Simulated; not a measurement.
# Al4N4C, a composed functional: a self-consistent calculation at fixed positions

Program: an electronic-structure code (development build), plane waves with its own PAW datasets. The cell is a crystal's, with a point defect. It was generated, and needn't be a real material.

## Input

Lengths are in Å, energies in eV and positions fractional. Keys for the starting density, mixing and convergence are left out.

```yaml
crystal:
  lattice:
    - [4.764005, 2.733682, 0.095608]
    - [-1.550547, 2.668809, 0.04973]
    - [0.036706, 0.113076, 5.076219]
  atoms:
    - { symbol: Al, position: [0.150943, 0.438354, 0.990213] }
    - { symbol: Al, position: [0.707902, 0.988534, 0.020591] }
    - { symbol: Al, position: [0.367535, 0.029931, 0.505853] }
    - { symbol: Al, position: [0.840902, 0.484713, 0.499636] }
    - { symbol: "N", position: [0.15088, 0.518612, 0.408511] }
    - { symbol: "N", position: [0.636444, 0.982651, 0.36036] }
    - { symbol: "N", position: [0.33981, 0.038483, 0.909428] }
    - { symbol: "N", position: [0.848537, 0.486532, 0.859861] }
    - { symbol: C, position: [0.112552, 0.873984, 0.261263] }
kpoints:
  mp_grid: { grid: [4, 6, 4], shift: [0.0, 0.5, 0.0] }
magnetization:
  spin_polarized: false
scf:
  occupations: { method: cold, width: 0.1612 }
  lower_state_search: "off"
hamiltonian:
  pseudopotentials: { kind: paw }
  xc: { exchange: r2scan, correlation: pbe }
total_charge: 1
basis:
  ecutwfc: 500
```

## Result

- Free energy: -3966.2368 eV per cell, -440.6930 eV per atom (its zero depends on the PAW datasets)
- Energy extrapolated to zero smearing: -3966.2344 eV per cell
- Valence electrons: 35
- k-points at the start of the run: 48
- Spin: not polarised

Electrons near each atom are the smooth valence density's integral over a sphere (radii in Å: Al 1.40, N 1.02, C 1.06). The spheres may overlap, only waves up to 11 Å⁻¹ are summed, and the values aren't ionic charges.

| Atom | Electrons |
|---|---|
| Al 1 | 3.89 |
| Al 2 | 3.36 |
| Al 3 | 3.61 |
| Al 4 | 3.38 |
| N 5 | 5.48 |
| N 6 | 5.26 |
| N 7 | 5.04 |
| N 8 | 5.24 |
| C 9 | 4.46 |

Long-wave Fourier components of the smooth valence density, as its integral over the cell times exp(-iG·r), in electrons:

| h k l | d, Å | Re | Im |
|---|---|---|---|
| 1 0 0 | 5.490 | 2.69 | -1.95 |
| 0 0 1 | 5.072 | 0.05 | -3.19 |
| 1 0 1 | 3.792 | -1.82 | -0.51 |
| 1 0 -1 | 3.662 | 1.46 | 0.58 |
| 0 1 0 | 3.085 | 1.87 | 0.93 |
| 2 0 0 | 2.745 | -4.06 | -2.19 |
| 1 -1 0 | 2.697 | -7.28 | -2.52 |
| 1 1 0 | 2.683 | -6.58 | 0.08 |
| 0 1 1 | 2.674 | 3.55 | -4.75 |
| 0 1 -1 | 2.599 | -1.41 | 1.79 |
| 0 0 2 | 2.536 | 0.13 | 11.8 |
| 2 0 1 | 2.450 | -9.71 | 6.85 |
| 1 1 1 | 2.417 | 5.83 | -7.86 |
| 1 -1 -1 | 2.392 | -3.43 | -6.61 |

This state isn't known to be the ground state.
